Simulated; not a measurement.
# O6Li7Sb, r2SCAN: a self-consistent calculation at fixed positions

Program: an electronic-structure code (development build), plane waves with its own PAW datasets. The cell is a slab in vacuum. It was generated, and needn't be a real material.

## Input

Lengths are in Å, energies in eV and positions fractional. Keys for the starting density, mixing and convergence are left out.

```yaml
crystal:
  lattice:
    - [5.460983, 0.0, 0.0]
    - [-0.307979, -6.096406, 0.0]
    - [0.0, 0.0, 20.51183322]
  atoms:
    - { symbol: O, position: [0.328882, 0.185669, 0.42615088] }
    - { symbol: O, position: [0.869695, 0.083179, 0.47427146] }
    - { symbol: O, position: [0.411764, 0.921825, 0.55386973] }
    - { symbol: Li, position: [0.195662, 0.115366, 0.50206488] }
    - { symbol: Li, position: [0.689437, 0.277125, 0.42544601] }
    - { symbol: Li, position: [0.747629, 0.981282, 0.56323831] }
    - { symbol: O, position: [0.66824, 0.561451, 0.48903472] }
    - { symbol: O, position: [0.212429, 0.724368, 0.41588436] }
    - { symbol: O, position: [0.2487, 0.422051, 0.55664907] }
    - { symbol: Li, position: [0.34938, 0.511538, 0.47708861] }
    - { symbol: Li, position: [0.892171, 0.377283, 0.53399154] }
    - { symbol: Li, position: [0.886001, 0.640713, 0.41439495] }
    - { symbol: Li, position: [0.53876, 0.89263, 0.4535843] }
    - { symbol: Sb, position: [0.552162, 0.600735, 0.58560506] }
kpoints:
  mp_grid: { grid: [4, 3, 1], shift: [0.0, 0.5, 0.0] }
magnetization:
  spin_polarized: false
scf:
  occupations: { method: fermi_dirac }
  lower_state_search: "off"
hamiltonian:
  pseudopotentials: { kind: paw }
  xc: r2scan
efield:
  axis: 3
  dipole_correction: true
basis:
  ecutwfc: 500
```

## Result

- Free energy: -11346.3702 eV per cell, -810.4550 eV per atom (its zero depends on the PAW datasets)
- Energy extrapolated to zero smearing: -11346.2347 eV per cell
- Valence electrons: 72
- k-points at the start of the run: 7
- Spin: not polarised

Electrons near each atom are the smooth valence density's integral over a sphere (radii in Å: O 0.95, Li 1.40, Sb 1.40). The spheres may overlap, only waves up to 11 Å⁻¹ are summed, and the values aren't ionic charges.

| Atom | Electrons |
|---|---|
| O 1 | 5.43 |
| O 2 | 5.57 |
| O 3 | 5.56 |
| Li 4 | 3.99 |
| Li 5 | 3.22 |
| Li 6 | 3.23 |
| O 7 | 5.72 |
| O 8 | 5.43 |
| O 9 | 5.66 |
| Li 10 | 4.34 |
| Li 11 | 3.25 |
| Li 12 | 3.15 |
| Li 13 | 2.94 |
| Sb 14 | 13.14 |

Long-wave Fourier components of the smooth valence density, as its integral over the cell times exp(-iG·r), in electrons:

| h k l | d, Å | Re | Im |
|---|---|---|---|
| 0 0 1 | 20.512 | -65.8 | 2.18 |
| 0 0 2 | 10.256 | 49.2 | -3.48 |
| 0 0 3 | 6.837 | -27.3 | 3.51 |
| 0 1 0 | 6.096 | -8.98 | 5.26 |
| 0 1 1 | 5.844 | 4.59 | -8.93 |
| 0 1 -1 | 5.844 | 10.5 | 1.08 |
| 1 0 0 | 5.454 | -16.8 | -2.69 |
| 1 0 1 | 5.271 | 12.1 | -4.60 |
| 1 0 -1 | 5.271 | 17.5 | 8.65 |
| 0 1 2 | 5.240 | 1.15 | 8.90 |
| 0 1 -2 | 5.240 | -8.90 | -7.90 |
| 0 0 4 | 5.128 | 5.95 | -2.46 |
| 1 0 2 | 4.816 | -5.32 | 10.8 |
| 1 0 -2 | 4.816 | -13.4 | -11.2 |

This state isn't known to be the ground state.
